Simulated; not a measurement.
# Se2HoK, r2SCAN: a self-consistent calculation at fixed positions

Program: an electronic-structure code (development build), plane waves with its own PAW datasets. The cell is a known structure type with other elements put in, at an estimated volume. It was generated, and needn't be a real material.

## Input

Lengths are in Å, energies in eV and positions fractional. Keys for the starting density, mixing and convergence are left out.

```yaml
crystal:
  lattice:
    - [2.060835, 3.569469, 0.0]
    - [-2.060835, 3.569469, 0.0]
    - [0.0, -2.379646, 7.390287]
  atoms:
    - { symbol: Se, position: [0.23501, 0.23501, 0.70503] }
    - { symbol: Se, position: [0.76499, 0.76499, 0.29497] }
    - { symbol: Ho, position: [0.5, 0.5, 0.5] }
    - { symbol: K, position: [0.0, 0.0, 0.0] }
kpoints:
  mp_grid: { grid: [5, 5, 3], shift: [0.5, 0.5, 0.5] }
magnetization:
  spin_polarized: false
scf:
  occupations: { method: fermi_dirac, width: 0.024 }
  lower_state_search: standard
hamiltonian:
  pseudopotentials: { kind: paw }
  xc: r2scan
basis:
  ecutwfc: 500
```

## Result

- Free energy: -23833.9934 eV per cell, -5958.4983 eV per atom (its zero depends on the PAW datasets)
- Energy extrapolated to zero smearing: -23833.9659 eV per cell
- Valence electrons: 62
- k-points at the start of the run: 24
- Spin: not polarised

Electrons near each atom are the smooth valence density's integral over a sphere (radii in Å: Se 1.40, Ho 1.40, K 1.40). The spheres may overlap, only waves up to 11 Å⁻¹ are summed, and the values aren't ionic charges.

| Atom | Electrons |
|---|---|
| Se 1 | 15.18 |
| Se 2 | 15.18 |
| Ho 3 | 18.86 |
| K 4 | 7.92 |

Long-wave Fourier components of the smooth valence density, as its integral over the cell times exp(-iG·r), in electrons:

| h k l | d, Å | Re | Im |
|---|---|---|---|
| 0 0 1 | 7.390 | -19.5 | 0.00 |
| 0 0 2 | 3.695 | 0.27 | 0.00 |
| 0 1 0 | 3.524 | -6.83 | 0.00 |
| 1 0 0 | 3.524 | -6.83 | 0.00 |
| 1 1 -1 | 3.524 | -6.81 | 0.00 |
| 0 1 -1 | 3.398 | -3.07 | 0.00 |
| 1 1 0 | 3.398 | -3.06 | 0.00 |
| 1 0 -1 | 3.398 | -3.07 | 0.00 |
| 0 1 1 | 3.001 | 38.9 | 0.00 |
| 1 0 1 | 3.001 | 38.9 | 0.00 |
| 1 1 -2 | 3.001 | 39.0 | 0.00 |
| 0 1 -2 | 2.780 | 1.33 | 0.00 |
| 1 0 -2 | 2.780 | 1.33 | 0.00 |
| 1 1 1 | 2.780 | 1.33 | 0.00 |

This state isn't known to be the ground state.
